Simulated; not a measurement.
# MnSb2, a composed functional: a self-consistent calculation at fixed positions

Program: an electronic-structure code (development build), plane waves with its own PAW datasets. The cell is a crystal's, with a point defect. It was generated, and needn't be a real material.

## Input

Lengths are in Å, energies in eV and positions fractional. Keys for the starting density, mixing and convergence are left out.

```yaml
crystal:
  lattice:
    - [2.012263, 3.515777, 0.021262]
    - [-2.076092, 3.552629, 0.018571]
    - [0.003748, 0.032041, 5.70567]
  atoms:
    - { symbol: Mn, position: [0.957325, 0.040552, 0.016174] }
    - { symbol: Sb, position: [0.354957, 0.301545, 0.217428] }
    - { symbol: Sb, position: [0.640358, 0.760577, 0.71486] }
kpoints:
  mp_grid: { grid: [5, 5, 3], shift: [0.5, 0.5, 0.5] }
magnetization:
  spin_polarized: false
scf:
  occupations: { method: gaussian, width: 0.0373 }
  lower_state_search: "off"
hamiltonian:
  pseudopotentials: { kind: paw }
  xc: { exchange: pbe, correlation: none }
basis:
  ecutwfc: 420
```

## Result

- Free energy: -16684.8438 eV per cell, -5561.6146 eV per atom (its zero depends on the PAW datasets)
- Energy extrapolated to zero smearing: -16684.8405 eV per cell
- Valence electrons: 45
- k-points at the start of the run: 38
- Spin: not polarised

Electrons near each atom are the smooth valence density's integral over a sphere (radii in Å: Mn 1.40, Sb 1.40). The spheres may overlap, only waves up to 11 Å⁻¹ are summed, and the values aren't ionic charges.

| Atom | Electrons |
|---|---|
| Mn 1 | 14.44 |
| Sb 2 | 13.14 |
| Sb 3 | 12.94 |

Long-wave Fourier components of the smooth valence density, as its integral over the cell times exp(-iG·r), in electrons:

| h k l | d, Å | Re | Im |
|---|---|---|---|
| 0 0 1 | 5.705 | 13.1 | -1.41 |
| 0 1 0 | 3.567 | 8.56 | -2.42 |
| 1 1 0 | 3.534 | -2.23 | 2.67 |
| 1 0 0 | 3.511 | -1.46 | 2.87 |
| 0 1 1 | 3.030 | -7.88 | -3.99 |
| 1 1 1 | 3.019 | 23.2 | -0.42 |
| 0 1 -1 | 3.018 | 26.5 | -8.63 |
| 1 0 1 | 2.999 | -3.14 | -1.32 |
| 1 1 -1 | 2.989 | -1.32 | 6.05 |
| 1 0 -1 | 2.981 | 23.1 | 1.03 |
| 0 0 2 | 2.853 | -5.65 | -9.07 |
| 0 1 2 | 2.233 | 9.31 | -3.24 |
| 1 1 2 | 2.232 | 16.9 | 0.57 |
| 0 1 -2 | 2.223 | 9.58 | -1.27 |

This state isn't known to be the ground state.
